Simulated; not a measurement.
# La2F6, PBE: a self-consistent calculation at fixed positions

Program: an electronic-structure code (development build), plane waves with its own PAW datasets. The cell is strained, with displaced atoms. It was generated, and needn't be a real material.

## Input

Lengths are in Å, energies in eV and positions fractional. Keys for the starting density, mixing and convergence are left out.

```yaml
crystal:
  lattice:
    - [2.075826, 3.588044, 0.01685]
    - [-2.057348, 3.577376, 0.028839]
    - [-0.021255, 0.046768, 7.32876]
  atoms:
    - { symbol: La, position: [0.330679, 0.343075, 0.247482] }
    - { symbol: La, position: [0.669549, 0.642555, 0.747653] }
    - { symbol: F, position: [0.022217, 0.007007, 0.257464] }
    - { symbol: F, position: [0.973806, 0.028039, 0.771627] }
    - { symbol: F, position: [0.334633, 0.332649, 0.564474] }
    - { symbol: F, position: [0.658003, 0.69167, 0.078205] }
    - { symbol: F, position: [0.377466, 0.313075, 0.910072] }
    - { symbol: F, position: [0.665606, 0.651956, 0.421315] }
kpoints:
  mp_grid: { grid: [5, 5, 3], shift: [0.5, 0.0, 0.5] }
magnetization:
  spin_polarized: false
scf:
  occupations: { method: fermi_dirac }
  lower_state_search: "off"
hamiltonian:
  pseudopotentials: { kind: paw }
  xc: pbe
basis:
  ecutwfc: 420
```

## Result

- Free energy: -17366.2846 eV per cell, -2170.7856 eV per atom (its zero depends on the PAW datasets)
- Energy extrapolated to zero smearing: -17366.2846 eV per cell
- Valence electrons: 64
- k-points at the start of the run: 38
- Spin: not polarised

Electrons near each atom are the smooth valence density's integral over a sphere (radii in Å: La 1.40, F 0.96). The spheres may overlap, only waves up to 11 Å⁻¹ are summed, and the values aren't ionic charges.

| Atom | Electrons |
|---|---|
| La 1 | 8.13 |
| La 2 | 8.15 |
| F 3 | 6.76 |
| F 4 | 6.77 |
| F 5 | 6.73 |
| F 6 | 6.72 |
| F 7 | 6.73 |
| F 8 | 6.73 |

Long-wave Fourier components of the smooth valence density, as its integral over the cell times exp(-iG·r), in electrons:

| h k l | d, Å | Re | Im |
|---|---|---|---|
| 0 0 1 | 7.328 | 0.12 | -0.18 |
| 0 0 2 | 3.664 | -9.01 | 2.98 |
| 1 0 0 | 3.588 | -6.90 | 1.01 |
| 1 1 0 | 3.583 | -3.67 | -0.90 |
| 0 1 0 | 3.572 | -5.15 | -1.83 |
| 1 1 1 | 3.235 | -1.79 | 1.49 |
| 0 1 1 | 3.225 | 5.35 | 0.25 |
| 1 0 1 | 3.224 | -1.45 | 0.52 |
| 1 0 -1 | 3.221 | 0.40 | 1.65 |
| 1 1 -1 | 3.202 | 2.80 | -0.24 |
| 0 1 -1 | 3.197 | -0.71 | 0.69 |
| 1 1 2 | 2.578 | -13.0 | 4.09 |
| 0 1 2 | 2.572 | -9.61 | 2.13 |
| 1 0 2 | 2.565 | -13.2 | 0.77 |

This state isn't known to be the ground state.
